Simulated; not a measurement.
# Ca4OAs2, a composed functional: a self-consistent calculation at fixed positions

Program: an electronic-structure code (development build), plane waves with its own PAW datasets. The cell is a known structure type with other elements put in, at an estimated volume. It was generated, and needn't be a real material.

## Input

Lengths are in Å, energies in eV and positions fractional. Keys for the starting density, mixing and convergence are left out.

```yaml
crystal:
  lattice:
    - [0.0, 4.546855, 0.0]
    - [4.546855, 0.0, 0.0]
    - [2.273427, 2.273427, -7.943629]
  atoms:
    - { symbol: Ca, position: [0.5, 0.0, 0.0] }
    - { symbol: Ca, position: [0.0, 0.5, 0.0] }
    - { symbol: Ca, position: [0.3332, 0.3332, 0.3336] }
    - { symbol: Ca, position: [0.6668, 0.6668, 0.6664] }
    - { symbol: O, position: [0.5, 0.5, 0.0] }
    - { symbol: As, position: [0.1387, 0.1387, 0.7226] }
    - { symbol: As, position: [0.8613, 0.8613, 0.2774] }
kpoints:
  mp_grid: { grid: [4, 4, 3], shift: [0.0, 0.0, 0.5] }
magnetization:
  spin_polarized: false
scf:
  occupations: { method: gaussian, width: 0.2307 }
  lower_state_search: "off"
hamiltonian:
  pseudopotentials: { kind: paw }
  xc: { exchange: r2scan, correlation: pbesol }
basis:
  ecutwfc: 500
```

## Result

- Free energy: -17622.2700 eV per cell, -2517.4671 eV per atom (its zero depends on the PAW datasets)
- Energy extrapolated to zero smearing: -17622.2700 eV per cell
- Valence electrons: 76
- k-points at the start of the run: 17
- Spin: not polarised

Electrons near each atom are the smooth valence density's integral over a sphere (radii in Å: Ca 1.40, O 0.95, As 1.40). The spheres may overlap, only waves up to 11 Å⁻¹ are summed, and the values aren't ionic charges.

| Atom | Electrons |
|---|---|
| Ca 1 | 8.60 |
| Ca 2 | 8.60 |
| Ca 3 | 8.32 |
| Ca 4 | 8.32 |
| O 5 | 5.75 |
| As 6 | 14.13 |
| As 7 | 14.13 |

Long-wave Fourier components of the smooth valence density, as its integral over the cell times exp(-iG·r), in electrons:

| h k l | d, Å | Re | Im |
|---|---|---|---|
| 0 0 1 | 7.944 | 9.92 | 0.00 |
| 0 1 0 | 4.371 | 3.47 | 0.00 |
| 0 1 1 | 4.371 | 3.47 | 0.00 |
| 1 0 0 | 4.371 | 3.47 | 0.00 |
| 1 0 1 | 4.371 | 3.47 | 0.00 |
| 0 0 2 | 3.972 | -10.3 | 0.00 |
| 0 1 -1 | 3.450 | -11.8 | 0.00 |
| 1 0 -1 | 3.450 | -11.8 | 0.00 |
| 0 1 2 | 3.450 | -11.8 | 0.00 |
| 1 0 2 | 3.450 | -11.8 | 0.00 |
| 1 -1 0 | 3.215 | 25.9 | 0.00 |
| 1 1 1 | 3.215 | 25.9 | 0.00 |
| 1 1 0 | 2.980 | -15.6 | 0.00 |
| 1 -1 1 | 2.980 | -15.6 | 0.00 |

This state isn't known to be the ground state.
